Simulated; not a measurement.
# SrVO3, PBE: a self-consistent calculation at fixed positions

Program: an electronic-structure code (development build), plane waves with its own PAW datasets. The cell is strained, with displaced atoms. It was generated, and needn't be a real material.

## Input

Lengths are in Å, energies in eV and positions fractional. Keys for the starting density, mixing and convergence are left out.

```yaml
crystal:
  lattice:
    - [3.860627, 5.2e-05, -0.000339]
    - [5.2e-05, 3.859776, 0.002108]
    - [-0.000339, 0.002108, 3.862403]
  atoms:
    - { symbol: Sr, position: [0.510701, 0.498697, 0.528459] }
    - { symbol: V, position: [0.08915, 0.032226, 0.94267] }
    - { symbol: O, position: [0.516877, 0.984092, 0.02351] }
    - { symbol: O, position: [0.992226, 0.471899, 0.051887] }
    - { symbol: O, position: [5.7e-05, 0.003526, 0.485533] }
kpoints:
  mp_grid: { grid: [5, 5, 5], shift: [0.0, 0.0, 0.0] }
magnetization:
  spin_polarized: false
scf:
  occupations: { method: methfessel_paxton, width: 0.0545 }
  lower_state_search: "off"
hamiltonian:
  pseudopotentials: { kind: paw }
  xc: pbe
basis:
  ecutwfc: 420
```

## Result

- Free energy: -8163.7912 eV per cell, -1632.7582 eV per atom (its zero depends on the PAW datasets)
- Energy extrapolated to zero smearing: -8163.7911 eV per cell
- Valence electrons: 41
- k-points at the start of the run: 63
- Spin: not polarised

Electrons near each atom are the smooth valence density's integral over a sphere (radii in Å: Sr 1.40, V 1.40, O 0.95). The spheres may overlap, only waves up to 11 Å⁻¹ are summed, and the values aren't ionic charges.

| Atom | Electrons |
|---|---|
| Sr 1 | 8.11 |
| V 2 | 13.98 |
| O 3 | 5.78 |
| O 4 | 5.72 |
| O 5 | 5.73 |

Long-wave Fourier components of the smooth valence density, as its integral over the cell times exp(-iG·r), in electrons:

| h k l | d, Å | Re | Im |
|---|---|---|---|
| 0 0 1 | 3.862 | 7.84 | 1.61 |
| 1 0 0 | 3.861 | 7.29 | -3.93 |
| 0 1 0 | 3.860 | 8.48 | -2.49 |
| 0 1 1 | 2.732 | 7.48 | 0.66 |
| 1 0 -1 | 2.731 | 4.21 | -3.95 |
| 1 0 1 | 2.730 | 7.32 | -3.03 |
| 1 1 0 | 2.730 | 5.50 | -6.62 |
| 1 -1 0 | 2.729 | 7.22 | -1.54 |
| 0 1 -1 | 2.729 | 6.69 | -3.91 |
| 1 -1 -1 | 2.230 | -8.47 | -4.83 |
| 1 1 1 | 2.230 | -7.34 | -1.22 |
| 1 1 -1 | 2.228 | -10.1 | -8.10 |
| 1 -1 1 | 2.228 | -6.28 | 3.11 |
| 0 0 2 | 1.931 | 13.9 | 0.79 |

This state isn't known to be the ground state.
